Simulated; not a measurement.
# IrMn3N, revPBE +U: a self-consistent calculation at fixed positions

Program: an electronic-structure code (development build), plane waves with its own PAW datasets. The cell is strained, with displaced atoms. It was generated, and needn't be a real material.

## Input

Lengths are in Å, energies in eV and positions fractional. Keys for the starting density, mixing and convergence are left out.

```yaml
crystal:
  lattice:
    - [3.925872, 0.058789, -0.039612]
    - [0.058789, 4.066676, -0.17954]
    - [-0.039612, -0.17954, 4.01343]
  atoms:
    - { symbol: Ir, position: [0.986794, 0.003249, 0.958556] }
    - { symbol: Mn, position: [0.982131, 0.506425, 0.474145] }
    - { symbol: Mn, position: [0.506705, 0.01652, 0.540027] }
    - { symbol: Mn, position: [0.487446, 0.494618, 0.987475] }
    - { symbol: "N", position: [0.475056, 0.525024, 0.465697] }
kpoints:
  mp_grid: { grid: [5, 5, 5], shift: [0.0, 0.0, 0.0] }
magnetization:
  spin_polarized: true
scf:
  occupations: { method: gaussian, width: 0.0185 }
hamiltonian:
  pseudopotentials: { kind: paw }
  xc: revpbe
  hubbard:
    projectors: all-electron-ortho-atomic
    sites:
      - { species: Ir, l: d, u_eff: 1.29 }
      - { species: Mn, l: d, u_eff: 5.52 }
      - { species: "N", l: p, u_eff: 0.0 }
    v: [{ species: [Ir, "N"], l: [d, p], v: 1.5, r_cut: 3.913 }]
basis:
  ecutwfc: 420
```

## Result

- Free energy: -24029.1176 eV per cell, -4805.8235 eV per atom (its zero depends on the PAW datasets)
- Energy extrapolated to zero smearing: -24029.1174 eV per cell
- Valence electrons: 67
- k-points at the start of the run: 63
- Spin: collinear
- Total spin moment of the cell: about -4.4 μB

Electrons near each atom are the smooth valence density's integral over a sphere (radii in Å: Ir 1.40, Mn 1.40, N 1.02). The spheres may overlap, only waves up to 11 Å⁻¹ are summed, and the values aren't ionic charges. The spin moments are the program's own, from other spheres that don't overlap.

| Atom | Electrons | Spin moment, μB |
|---|---|---|
| Ir 1 | 16.13 | -0.13 |
| Mn 2 | 14.71 | -3.62 |
| Mn 3 | 14.62 | -3.73 |
| Mn 4 | 14.66 | 3.59 |
| N 5 | 5.17 | 0.08 |

Long-wave Fourier components of the smooth valence density, as its integral over the cell times exp(-iG·r), in electrons:

| h k l | d, Å | Re | Im |
|---|---|---|---|
| 0 1 0 | 4.053 | -3.36 | -0.80 |
| 0 0 1 | 4.001 | -3.20 | 4.40 |
| 1 0 0 | 3.924 | -3.40 | 1.31 |
| 0 1 -1 | 2.982 | 2.39 | -7.21 |
| 1 1 0 | 2.860 | 2.90 | 2.48 |
| 1 0 -1 | 2.827 | 2.40 | 0.70 |
| 1 -1 0 | 2.780 | 2.56 | 0.31 |
| 1 0 1 | 2.777 | 1.92 | -2.74 |
| 0 1 1 | 2.730 | 2.85 | 5.84 |
| 1 1 -1 | 2.414 | 31.4 | -0.47 |
| 1 -1 1 | 2.336 | 29.8 | 3.38 |
| 1 1 1 | 2.248 | 28.1 | 1.95 |
| 1 -1 -1 | 2.234 | 28.8 | 0.88 |
| 0 2 0 | 2.027 | 30.6 | -2.59 |

This state isn't known to be the ground state.
